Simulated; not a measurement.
# O8Be6Sr2, PBE: a self-consistent calculation at fixed positions

Program: an electronic-structure code (development build), plane waves with its own PAW datasets. The cell is a crystal's, with a point defect. It was generated, and needn't be a real material.

## Input

Lengths are in Å, energies in eV and positions fractional. Keys for the starting density, mixing and convergence are left out.

```yaml
crystal:
  lattice:
    - [4.724215, -0.022049, -0.000266]
    - [-2.381203, 4.110775, -0.006665]
    - [-0.000517, -0.015252, 9.169121]
  atoms:
    - { symbol: O, position: [0.669529, 0.336238, 0.249261] }
    - { symbol: O, position: [0.347437, 0.681373, 0.747596] }
    - { symbol: Be, position: [0.9964, 0.001266, 0.002744] }
    - { symbol: Be, position: [0.99986, 0.995191, 0.504411] }
    - { symbol: O, position: [0.671172, 0.009853, 0.000283] }
    - { symbol: O, position: [0.342871, 0.3412, 0.498397] }
    - { symbol: O, position: [0.005032, 0.660337, 0.997489] }
    - { symbol: O, position: [0.657596, 0.989352, 0.496297] }
    - { symbol: Be, position: [0.337705, 0.344911, 0.999691] }
    - { symbol: O, position: [0.002831, 0.666947, 0.501047] }
    - { symbol: Sr, position: [0.334462, 0.664559, 0.241257] }
    - { symbol: Sr, position: [0.665744, 0.330952, 0.751016] }
    - { symbol: Be, position: [0.329628, 0.661529, 0.568017] }
    - { symbol: Be, position: [0.32884, 0.661006, 0.933391] }
    - { symbol: Be, position: [0.679371, 0.340391, 0.066401] }
    - { symbol: O, position: [0.664088, 0.339005, 0.432362] }
kpoints:
  mp_grid: { grid: [5, 5, 2], shift: [0.0, 0.0, 0.5] }
magnetization:
  spin_polarized: false
scf:
  occupations: { method: fermi_dirac }
  lower_state_search: "off"
hamiltonian:
  pseudopotentials: { kind: paw }
  xc: pbe
basis:
  ecutwfc: 420
```

## Result

- Free energy: -12180.8083 eV per cell, -761.3005 eV per atom (its zero depends on the PAW datasets)
- Energy extrapolated to zero smearing: -12180.6411 eV per cell
- Valence electrons: 80
- k-points at the start of the run: 25
- Spin: not polarised

Electrons near each atom are the smooth valence density's integral over a sphere (radii in Å: O 0.95, Be 1.31, Sr 1.40). The spheres may overlap, only waves up to 11 Å⁻¹ are summed, and the values aren't ionic charges.

| Atom | Electrons |
|---|---|
| O 1 | 5.61 |
| O 2 | 5.71 |
| Be 3 | 3.64 |
| Be 4 | 4.05 |
| O 5 | 5.80 |
| O 6 | 5.73 |
| O 7 | 5.80 |
| O 8 | 5.73 |
| Be 9 | 2.68 |
| O 10 | 5.74 |
| Sr 11 | 8.06 |
| Sr 12 | 8.05 |
| Be 13 | 4.09 |
| Be 14 | 3.67 |
| Be 15 | 3.82 |
| O 16 | 5.43 |

Long-wave Fourier components of the smooth valence density, as the integral over the cell of the density times exp(-iG·r), in electrons:

| h k l | d, Å | Re | Im |
|---|---|---|---|
| 0 0 1 | 9.169 | -7.09 | -1.66 |
| 0 0 2 | 4.585 | 11.7 | 2.41 |
| 1 -1 0 | 4.110 | -17.7 | -3.09 |
| 0 1 0 | 4.100 | -11.9 | 0.49 |
| 1 0 0 | 4.077 | -12.4 | 6.84 |
| 1 -1 1 | 3.752 | -3.99 | 3.94 |
| 1 -1 -1 | 3.748 | -1.65 | 3.00 |
| 0 1 -1 | 3.747 | 5.13 | 4.27 |
| 0 1 1 | 3.738 | 2.03 | 6.79 |
| 1 0 -1 | 3.728 | 3.10 | -0.39 |
| 1 0 1 | 3.723 | 5.52 | 0.78 |
| 1 -1 2 | 3.063 | 7.28 | -3.01 |
| 0 1 -2 | 3.061 | 6.79 | 2.30 |
| 1 -1 -2 | 3.058 | 1.69 | -1.03 |

This state isn't known to be the ground state.
